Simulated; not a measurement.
# Fe2O2Cl2, a composed functional: a self-consistent calculation at fixed positions

Program: an electronic-structure code (development build), plane waves with its own PAW datasets. The cell is strained, with displaced atoms. It was generated, and needn't be a real material.

## Input

Lengths are in Å, energies in eV and positions fractional. Keys for the starting density, mixing and convergence are left out.

```yaml
crystal:
  lattice:
    - [3.843319, 0.012784, 0.018265]
    - [0.01125, 3.382124, -0.01374]
    - [0.03726, -0.031851, 7.864842]
  atoms:
    - { symbol: Fe, position: [0.995662, 0.495062, 0.106123] }
    - { symbol: Fe, position: [0.5088, 0.021011, 0.89665] }
    - { symbol: O, position: [0.981987, 0.974385, 0.919315] }
    - { symbol: O, position: [0.507388, 0.528799, 0.091634] }
    - { symbol: Cl, position: [0.017989, 0.014255, 0.312498] }
    - { symbol: Cl, position: [0.517156, 0.532509, 0.693096] }
kpoints:
  mp_grid: { grid: [5, 5, 3], shift: [0.0, 0.0, 0.0] }
magnetization:
  spin_polarized: false
scf:
  occupations: { method: fermi_dirac }
  lower_state_search: "off"
hamiltonian:
  pseudopotentials: { kind: paw }
  xc: { exchange: r2scan, correlation: pbesol }
basis:
  ecutwfc: 500
```

## Result

- Free energy: -12292.1565 eV per cell, -2048.6928 eV per atom (its zero depends on the PAW datasets)
- Energy extrapolated to zero smearing: -12292.0288 eV per cell
- Valence electrons: 58
- k-points at the start of the run: 38
- Spin: not polarised

Electrons near each atom are the smooth valence density's integral over a sphere (radii in Å: Fe 1.40, O 0.95, Cl 1.28). The spheres may overlap, only waves up to 11 Å⁻¹ are summed, and the values aren't ionic charges.

| Atom | Electrons |
|---|---|
| Fe 1 | 15.80 |
| Fe 2 | 15.82 |
| O 3 | 5.65 |
| O 4 | 5.64 |
| Cl 5 | 6.21 |
| Cl 6 | 6.22 |

Long-wave Fourier components of the smooth valence density, as its integral over the cell times exp(-iG·r), in electrons:

| h k l | d, Å | Re | Im |
|---|---|---|---|
| 0 0 1 | 7.864 | 28.9 | -0.47 |
| 0 0 2 | 3.932 | 4.18 | -0.18 |
| 1 0 0 | 3.843 | -0.02 | 1.84 |
| 1 0 1 | 3.466 | -1.29 | -16.0 |
| 1 0 -1 | 3.440 | 1.08 | 18.8 |
| 0 1 0 | 3.382 | 0.00 | 0.14 |
| 0 1 -1 | 3.116 | 0.31 | -12.1 |
| 0 1 1 | 3.098 | -0.14 | 11.5 |
| 1 0 2 | 2.762 | 0.20 | -8.91 |
| 1 0 -2 | 2.735 | 0.38 | 10.0 |
| 0 0 3 | 2.622 | -3.66 | 0.00 |
| 0 1 -2 | 2.575 | -0.74 | -30.3 |
| 0 1 2 | 2.554 | 2.51 | 30.1 |
| 1 1 0 | 2.547 | -7.54 | 0.15 |

This state isn't known to be the ground state.
